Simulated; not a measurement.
# Se4Ag2Fe2, a composed functional: a self-consistent calculation at fixed positions

Program: an electronic-structure code (development build), plane waves with its own PAW datasets. The cell is a known structure type with other elements put in, at an estimated volume. It was generated, and needn't be a real material.

## Input

Lengths are in Å, energies in eV and positions fractional. Keys for the starting density, mixing and convergence are left out.

```yaml
crystal:
  lattice:
    - [0.0, 5.333093, 0.0]
    - [5.815403, -2.666547, 0.0]
    - [3.260317, 0.0, -6.089402]
  atoms:
    - { symbol: Se, position: [0.5357, 0.0714, 0.7101] }
    - { symbol: Se, position: [0.4643, 0.9286, 0.2899] }
    - { symbol: Ag, position: [0.1752, 0.3504, 0.3686] }
    - { symbol: Ag, position: [0.8248, 0.6496, 0.6314] }
    - { symbol: Fe, position: [0.2493, 0.0, 0.0] }
    - { symbol: Fe, position: [0.7507, 0.0, 0.0] }
    - { symbol: Se, position: [0.1783, 0.3566, 0.9093] }
    - { symbol: Se, position: [0.8217, 0.6434, 0.0907] }
kpoints:
  mp_grid: { grid: [4, 4, 3], shift: [0.0, 0.5, 0.0] }
magnetization:
  spin_polarized: false
scf:
  occupations: { method: fermi_dirac }
  lower_state_search: "off"
hamiltonian:
  pseudopotentials: { kind: paw }
  xc: { exchange: { pbe: 0.42, b88: 0.58 }, correlation: lyp }
basis:
  ecutwfc: 420
```

## Result

- Free energy: -46068.0635 eV per cell, -5758.5079 eV per atom (its zero depends on the PAW datasets)
- Energy extrapolated to zero smearing: -46067.9135 eV per cell
- Valence electrons: 134
- k-points at the start of the run: 16
- Spin: not polarised

Electrons near each atom are the smooth valence density's integral over a sphere (radii in Å: Se 1.40, Ag 1.40, Fe 1.40). The spheres may overlap, only waves up to 11 Å⁻¹ are summed, and the values aren't ionic charges.

| Atom | Electrons |
|---|---|
| Se 1 | 15.06 |
| Se 2 | 15.06 |
| Ag 3 | 17.76 |
| Ag 4 | 17.76 |
| Fe 5 | 16.09 |
| Fe 6 | 16.09 |
| Se 7 | 15.05 |
| Se 8 | 15.05 |

Long-wave Fourier components of the smooth valence density, as its integral over the cell times exp(-iG·r), in electrons:

| h k l | d, Å | Re | Im |
|---|---|---|---|
| 0 0 1 | 6.089 | 23.2 | 0.00 |
| 0 1 1 | 5.362 | 24.7 | 0.00 |
| 0 1 0 | 5.127 | 16.6 | 0.00 |
| 1 -1 0 | 4.731 | -0.02 | 0.00 |
| 1 0 0 | 4.731 | -0.02 | 0.00 |
| 1 0 1 | 4.206 | -6.45 | 0.00 |
| 1 -1 -1 | 4.206 | -6.45 | 0.00 |
| 0 1 2 | 3.421 | 35.0 | 0.00 |
| 1 0 -1 | 3.395 | 17.6 | 0.00 |
| 1 -1 1 | 3.395 | 17.6 | 0.00 |
| 0 1 -1 | 3.240 | 14.2 | 0.00 |
| 1 1 1 | 3.125 | -9.53 | 0.00 |
| 1 -2 -1 | 3.125 | -9.53 | 0.00 |
| 0 0 2 | 3.045 | 10.8 | 0.00 |

This state isn't known to be the ground state.
